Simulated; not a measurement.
# SrFeO2, PBE +U: a self-consistent calculation at fixed positions

Program: an electronic-structure code (development build), plane waves with its own PAW datasets. The cell is strained, with displaced atoms. It was generated, and needn't be a real material.

## Input

Lengths are in Å, energies in eV and positions fractional. Keys for the starting density, mixing and convergence are left out.

```yaml
crystal:
  lattice:
    - [4.132336, -0.102987, -0.011015]
    - [-0.102987, 3.964447, 0.000984]
    - [-0.00959, 0.000857, 3.510702]
  atoms:
    - { symbol: Sr, position: [0.465703, 0.514797, 0.487212] }
    - { symbol: Fe, position: [0.005434, 0.035764, 0.015943] }
    - { symbol: O, position: [0.482153, 0.999634, 0.95257] }
    - { symbol: O, position: [0.001488, 0.462888, 0.96926] }
kpoints:
  mp_grid: { grid: [4, 5, 5], shift: [0.5, 0.5, 0.0] }
magnetization:
  spin_polarized: true
scf:
  occupations: { method: cold, width: 0.0364 }
hamiltonian:
  pseudopotentials: { kind: paw }
  xc: pbe
  hubbard:
    projectors: all-electron-ortho-atomic
    sites: [{ species: Fe, l: d, u_eff: 3.58 }]
basis:
  ecutwfc: 420
```

## Result

- Free energy: -9160.1317 eV per cell, -2290.0329 eV per atom (its zero depends on the PAW datasets)
- Energy extrapolated to zero smearing: -9160.1317 eV per cell
- Valence electrons: 38
- k-points at the start of the run: 50
- Spin: collinear
- Total spin moment of the cell: about 4.0 μB

Electrons near each atom are the smooth valence density's integral over a sphere (radii in Å: Sr 1.40, Fe 1.40, O 0.95). The spheres may overlap, only waves up to 11 Å⁻¹ are summed, and the values aren't ionic charges. The spin moments are the program's own, from other spheres that don't overlap.

| Atom | Electrons | Spin moment, μB |
|---|---|---|
| Sr 1 | 8.10 | 0.00 |
| Fe 2 | 16.06 | 2.98 |
| O 3 | 5.66 | 0.14 |
| O 4 | 5.76 | 0.14 |

Eigenvalues of the Hubbard occupation matrices (spin up; spin down):

- Fe 2 3d: 0.94 0.99 0.99 1.00 1.00; 0.05 0.09 0.12 0.22 0.88

Long-wave Fourier components of the smooth valence density, as its integral over the cell times exp(-iG·r), in electrons:

| h k l | d, Å | Re | Im |
|---|---|---|---|
| 1 0 0 | 4.128 | 6.80 | -2.47 |
| 0 1 0 | 3.961 | 6.54 | -3.52 |
| 0 0 1 | 3.511 | 16.2 | 0.77 |
| 1 -1 0 | 2.933 | 6.49 | 4.13 |
| 1 1 0 | 2.788 | 6.23 | -3.78 |
| 1 0 -1 | 2.682 | 14.5 | 1.17 |
| 1 0 1 | 2.667 | 14.5 | -1.14 |
| 0 1 1 | 2.627 | 13.9 | -3.83 |
| 0 1 -1 | 2.627 | 14.0 | -3.33 |
| 1 -1 -1 | 2.256 | -0.69 | 4.16 |
| 1 -1 1 | 2.247 | -0.24 | -1.51 |
| 1 1 -1 | 2.187 | -0.57 | -1.04 |
| 1 1 1 | 2.180 | -0.49 | -6.48 |
| 2 0 0 | 2.064 | 17.3 | 1.08 |

This state isn't known to be the ground state.
